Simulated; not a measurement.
# Na4SnP2, PBE: a self-consistent calculation at fixed positions

Program: an electronic-structure code (development build), plane waves with its own PAW datasets. The cell is a known structure type with other elements put in, then strained and with its atoms displaced. It was generated, and needn't be a real material.

## Input

Lengths are in Å, energies in eV and positions fractional. Keys for the starting density, mixing and convergence are left out.

```yaml
crystal:
  lattice:
    - [4.863682, -0.059006, 0.104744]
    - [-2.482941, 4.196059, -0.101866]
    - [0.211477, -2.874501, 8.09946]
  atoms:
    - { symbol: Na, position: [0.231083, 0.409429, 0.62173] }
    - { symbol: Na, position: [0.809888, 0.639417, 0.372588] }
    - { symbol: Sn, position: [0.997424, 0.979866, 0.999538] }
    - { symbol: P, position: [0.0862, 0.182571, 0.278716] }
    - { symbol: P, position: [0.9063, 0.794826, 0.704862] }
    - { symbol: Na, position: [0.405567, 0.823097, 0.21802] }
    - { symbol: Na, position: [0.599596, 0.198863, 0.791989] }
kpoints:
  mp_grid: { grid: [5, 5, 3], shift: [0.0, 0.0, 0.0] }
magnetization:
  spin_polarized: false
scf:
  occupations: { method: fermi_dirac }
  lower_state_search: "off"
hamiltonian:
  pseudopotentials: { kind: paw }
  xc: pbe
basis:
  ecutwfc: 420
```

## Result

- Free energy: -13481.7767 eV per cell, -1925.9681 eV per atom (its zero depends on the PAW datasets)
- Energy extrapolated to zero smearing: -13481.7423 eV per cell
- Valence electrons: 60
- k-points at the start of the run: 38
- Spin: not polarised

Electrons near each atom are the smooth valence density's integral over a sphere (radii in Å: Na 1.40, Sn 1.40, P 1.39). The spheres may overlap, only waves up to 11 Å⁻¹ are summed, and the values aren't ionic charges.

| Atom | Electrons |
|---|---|
| Na 1 | 8.35 |
| Na 2 | 8.38 |
| Sn 3 | 12.47 |
| P 4 | 4.65 |
| P 5 | 4.52 |
| Na 6 | 8.35 |
| Na 7 | 8.35 |

Long-wave Fourier components of the smooth valence density, as its integral over the cell times exp(-iG·r), in electrons:

| h k l | d, Å | Re | Im |
|---|---|---|---|
| 0 0 1 | 8.059 | 2.65 | -0.38 |
| 1 -1 0 | 4.143 | 9.29 | -1.85 |
| 0 1 -1 | 4.120 | 4.05 | 1.67 |
| 1 0 0 | 4.112 | 6.70 | 0.02 |
| 1 -1 1 | 4.065 | 3.33 | -1.59 |
| 0 0 2 | 4.030 | -8.35 | 0.33 |
| 0 1 0 | 3.910 | 6.43 | 2.68 |
| 1 0 -1 | 3.899 | 4.66 | 2.00 |
| 0 1 -2 | 3.467 | 3.92 | -0.44 |
| 1 0 1 | 3.465 | 2.27 | -0.39 |
| 1 -1 -1 | 3.394 | -0.49 | -1.47 |
| 1 -1 2 | 3.269 | 30.2 | -0.56 |
| 0 1 1 | 3.120 | 31.0 | -2.57 |
| 1 0 -2 | 3.113 | 30.7 | -1.12 |

This state isn't known to be the ground state.
